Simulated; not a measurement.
# Ir4Si4, HSE06: a self-consistent calculation at fixed positions

Program: an electronic-structure code (development build), plane waves with its own PAW datasets. The cell is a known structure type with other elements put in, at an estimated volume. It was generated, and needn't be a real material.

## Input

Lengths are in Å, energies in eV and positions fractional. Keys for the starting density, mixing and convergence are left out.

```yaml
crystal:
  lattice:
    - [6.169063, 0.0, 0.0]
    - [0.0, 5.511003, 0.0]
    - [0.0, 0.0, 3.427803]
  atoms:
    - { symbol: Ir, position: [0.192, 0.01, 0.25] }
    - { symbol: Ir, position: [0.808, 0.99, 0.75] }
    - { symbol: Ir, position: [0.692, 0.49, 0.75] }
    - { symbol: Ir, position: [0.308, 0.51, 0.25] }
    - { symbol: Si, position: [0.59, 0.185, 0.25] }
    - { symbol: Si, position: [0.41, 0.815, 0.75] }
    - { symbol: Si, position: [0.09, 0.315, 0.75] }
    - { symbol: Si, position: [0.91, 0.685, 0.25] }
kpoints:
  mp_grid: { grid: [2, 2, 3], shift: [0, 0, 0] }
magnetization:
  spin_polarized: false
scf:
  occupations: { method: fermi_dirac }
hamiltonian:
  pseudopotentials: { kind: paw }
  xc: hse06
basis:
  ecutwfc: 420
```

## Result

The hybrid ran on the mesh above. Its free energy and density were then corrected to a 3×3×5 mesh, by adding the change that a PBE run showed between the two meshes.

- Free energy: -50298.8578 eV per cell, -6287.3572 eV per atom (its zero depends on the PAW datasets)
- Valence electrons: 84
- k-points at the start of the run: 8
- Spin: not polarised

Electrons near each atom are the smooth valence density's integral over a sphere (radii in Å: Ir 1.40, Si 1.40). The spheres may overlap, only waves up to 11 Å⁻¹ are summed, and the values aren't ionic charges.

| Atom | Electrons |
|---|---|
| Ir 1 | 16.31 |
| Ir 2 | 16.31 |
| Ir 3 | 16.31 |
| Ir 4 | 16.31 |
| Si 5 | 3.82 |
| Si 6 | 3.82 |
| Si 7 | 3.82 |
| Si 8 | 3.82 |

Long-wave Fourier components of the smooth valence density, as its integral over the cell times exp(-iG·r), in electrons:

| h k l | d, Å | Re | Im |
|---|---|---|---|
| 1 1 0 | 4.110 | 15.3 | 0.00 |
| 1 -1 0 | 4.110 | 15.3 | 0.00 |
| 2 0 0 | 3.084 | -28.7 | 0.00 |
| 1 0 1 | 2.996 | -35.0 | 0.00 |
| 1 0 -1 | 2.996 | 35.0 | 0.00 |
| 0 2 0 | 2.756 | 34.0 | 0.00 |
| 2 1 0 | 2.692 | -3.75 | 0.00 |
| 2 -1 0 | 2.692 | 3.75 | 0.00 |
| 1 1 1 | 2.632 | 1.17 | 0.00 |
| 1 1 -1 | 2.632 | -1.17 | 0.00 |
| 1 -1 1 | 2.632 | -1.17 | 0.00 |
| 1 -1 -1 | 2.632 | 1.17 | 0.00 |
| 1 2 0 | 2.516 | -3.00 | 0.00 |
| 1 -2 0 | 2.516 | 3.00 | 0.00 |

This state isn't known to be the ground state.
